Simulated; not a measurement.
# Ag4Cl4, a composed functional: a self-consistent calculation at fixed positions

Program: an electronic-structure code (development build), plane waves with its own PAW datasets. The cell is strained, with displaced atoms. It was generated, and needn't be a real material.

## Input

Lengths are in Å, energies in eV and positions fractional. Keys for the starting density, mixing and convergence are left out.

```yaml
crystal:
  lattice:
    - [-5.662656, 2.836958, 2.839812]
    - [2.806404, -2.831957, 5.624775]
    - [2.808193, 2.80504, -0.014353]
  atoms:
    - { symbol: Ag, position: [0.007696, 0.995261, 0.005999] }
    - { symbol: Ag, position: [0.999393, 0.510382, 0.515641] }
    - { symbol: Ag, position: [0.507979, 0.747135, 0.268095] }
    - { symbol: Ag, position: [0.507857, 0.259965, 0.768736] }
    - { symbol: Cl, position: [0.252996, 0.372164, 0.103286] }
    - { symbol: Cl, position: [0.23912, 0.862925, 0.607828] }
    - { symbol: Cl, position: [0.7465, 0.129438, 0.377772] }
    - { symbol: Cl, position: [0.736174, 0.63141, 0.840328] }
kpoints:
  mp_grid: { grid: [3, 3, 5], shift: [0.5, 0.0, 0.5] }
magnetization:
  spin_polarized: false
scf:
  occupations: { method: fermi_dirac }
  lower_state_search: "off"
hamiltonian:
  pseudopotentials: { kind: paw }
  xc: { exchange: slater, correlation: pbe }
basis:
  ecutwfc: 420
```

## Result

- Free energy: -33724.6560 eV per cell, -4215.5820 eV per atom (its zero depends on the PAW datasets)
- Energy extrapolated to zero smearing: -33724.6545 eV per cell
- Valence electrons: 104
- k-points at the start of the run: 23
- Spin: not polarised

Electrons near each atom are the smooth valence density's integral over a sphere (radii in Å: Ag 1.40, Cl 1.28). The spheres may overlap, only waves up to 11 Å⁻¹ are summed, and the values aren't ionic charges.

| Atom | Electrons |
|---|---|
| Ag 1 | 17.80 |
| Ag 2 | 17.81 |
| Ag 3 | 17.83 |
| Ag 4 | 17.81 |
| Cl 5 | 6.07 |
| Cl 6 | 6.07 |
| Cl 7 | 6.06 |
| Cl 8 | 6.10 |

Long-wave Fourier components of the smooth valence density, as its integral over the cell times exp(-iG·r), in electrons:

| h k l | d, Å | Re | Im |
|---|---|---|---|
| 0 1 0 | 6.788 | -1.57 | 1.96 |
| 1 0 0 | 6.540 | -0.34 | 0.93 |
| 1 -1 0 | 5.186 | 1.71 | -2.21 |
| 1 1 0 | 4.345 | 1.93 | 0.96 |
| 1 0 -1 | 3.804 | 0.12 | -2.55 |
| 0 0 1 | 3.793 | -0.63 | 1.64 |
| 0 2 0 | 3.394 | -1.32 | 0.22 |
| 0 1 -1 | 3.394 | 0.56 | -1.29 |
| 1 -1 -1 | 3.384 | 0.99 | -0.74 |
| 2 0 0 | 3.270 | 38.0 | -5.08 |
| 1 1 -1 | 3.256 | 38.1 | 2.92 |
| 1 -2 0 | 3.255 | 37.8 | -0.20 |
| 0 1 1 | 3.234 | 37.6 | -7.72 |
| 2 -1 0 | 3.171 | -1.87 | -2.53 |

This state isn't known to be the ground state.
